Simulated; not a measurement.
# As2O6Ca6B2, LDA: a self-consistent calculation at fixed positions

Program: an electronic-structure code (development build), plane waves with its own PAW datasets. The cell is a known structure type with other elements put in, at an estimated volume, with no exact symmetry. It was generated, and needn't be a real material.

## Input

Lengths are in Å, energies in eV and positions fractional. Keys for the starting density, mixing and convergence are left out.

```yaml
crystal:
  lattice:
    - [5.06493572, -0.01537845, 0.0112534]
    - [-2.54578579, 4.40790627, 0.00418803]
    - [0.02769761, 0.02789457, 12.45177587]
  atoms:
    - { symbol: As, position: [0.001943, 0.992476, 0.000337] }
    - { symbol: As, position: [0.001876, 0.983621, 0.506324] }
    - { symbol: O, position: [0.531068, 0.042226, 0.24775] }
    - { symbol: O, position: [0.483973, 0.525074, 0.749005] }
    - { symbol: O, position: [0.947931, 0.471783, 0.250733] }
    - { symbol: O, position: [0.483146, 0.955307, 0.749827] }
    - { symbol: O, position: [0.53103, 0.478983, 0.248704] }
    - { symbol: O, position: [0.061739, 0.522364, 0.749861] }
    - { symbol: Ca, position: [0.338719, 0.682497, 0.098818] }
    - { symbol: Ca, position: [0.662878, 0.338614, 0.599578] }
    - { symbol: Ca, position: [0.340375, 0.683378, 0.398467] }
    - { symbol: Ca, position: [0.667127, 0.326403, 0.899736] }
    - { symbol: B, position: [0.339142, 0.66968, 0.750344] }
    - { symbol: B, position: [0.654903, 0.324248, 0.245396] }
    - { symbol: Ca, position: [0.020274, 0.997167, 0.251494] }
    - { symbol: Ca, position: [0.991497, 0.991538, 0.746157] }
kpoints:
  mp_grid: { grid: [4, 4, 2], shift: [0.0, 0.0, 0.0] }
magnetization:
  spin_polarized: false
scf:
  occupations: { method: fermi_dirac }
  lower_state_search: "off"
hamiltonian:
  pseudopotentials: { kind: paw }
  xc: lda
basis:
  ecutwfc: 420
```

## Result

- Free energy: -23834.9422 eV per cell, -1489.6839 eV per atom (its zero depends on the PAW datasets)
- Energy extrapolated to zero smearing: -23834.9422 eV per cell
- Valence electrons: 132
- k-points at the start of the run: 20
- Spin: not polarised

Electrons near each atom are the smooth valence density's integral over a sphere (radii in Å: As 1.40, O 0.95, Ca 1.40, B 1.15). The spheres may overlap, only waves up to 11 Å⁻¹ are summed, and the values aren't ionic charges.

| Atom | Electrons |
|---|---|
| As 1 | 14.05 |
| As 2 | 14.07 |
| O 3 | 5.99 |
| O 4 | 5.95 |
| O 5 | 5.93 |
| O 6 | 5.97 |
| O 7 | 5.99 |
| O 8 | 6.01 |
| Ca 9 | 8.41 |
| Ca 10 | 8.41 |
| Ca 11 | 8.40 |
| Ca 12 | 8.40 |
| B 13 | 7.29 |
| B 14 | 7.22 |
| Ca 15 | 8.50 |
| Ca 16 | 8.51 |

Long-wave Fourier components of the smooth valence density, as its integral over the cell times exp(-iG·r), in electrons:

| h k l | d, Å | Re | Im |
|---|---|---|---|
| 0 0 1 | 12.452 | -0.08 | 0.54 |
| 0 0 2 | 6.226 | -18.3 | -1.72 |
| 1 -1 0 | 4.401 | 11.4 | -3.02 |
| 0 1 0 | 4.400 | 13.6 | 3.03 |
| 1 0 0 | 4.378 | 11.1 | 0.00 |
| 0 1 1 | 4.155 | 5.43 | -1.23 |
| 1 -1 1 | 4.152 | 2.75 | 2.27 |
| 0 0 3 | 4.151 | 0.73 | 1.37 |
| 1 -1 -1 | 4.148 | -4.32 | -0.32 |
| 0 1 -1 | 4.143 | -4.99 | -0.58 |
| 1 0 1 | 4.138 | -5.75 | 0.49 |
| 1 0 -1 | 4.122 | 5.31 | -0.46 |
| 0 1 2 | 3.601 | 18.0 | 0.66 |
| 1 -1 2 | 3.597 | 16.8 | -3.58 |

This state isn't known to be the ground state.
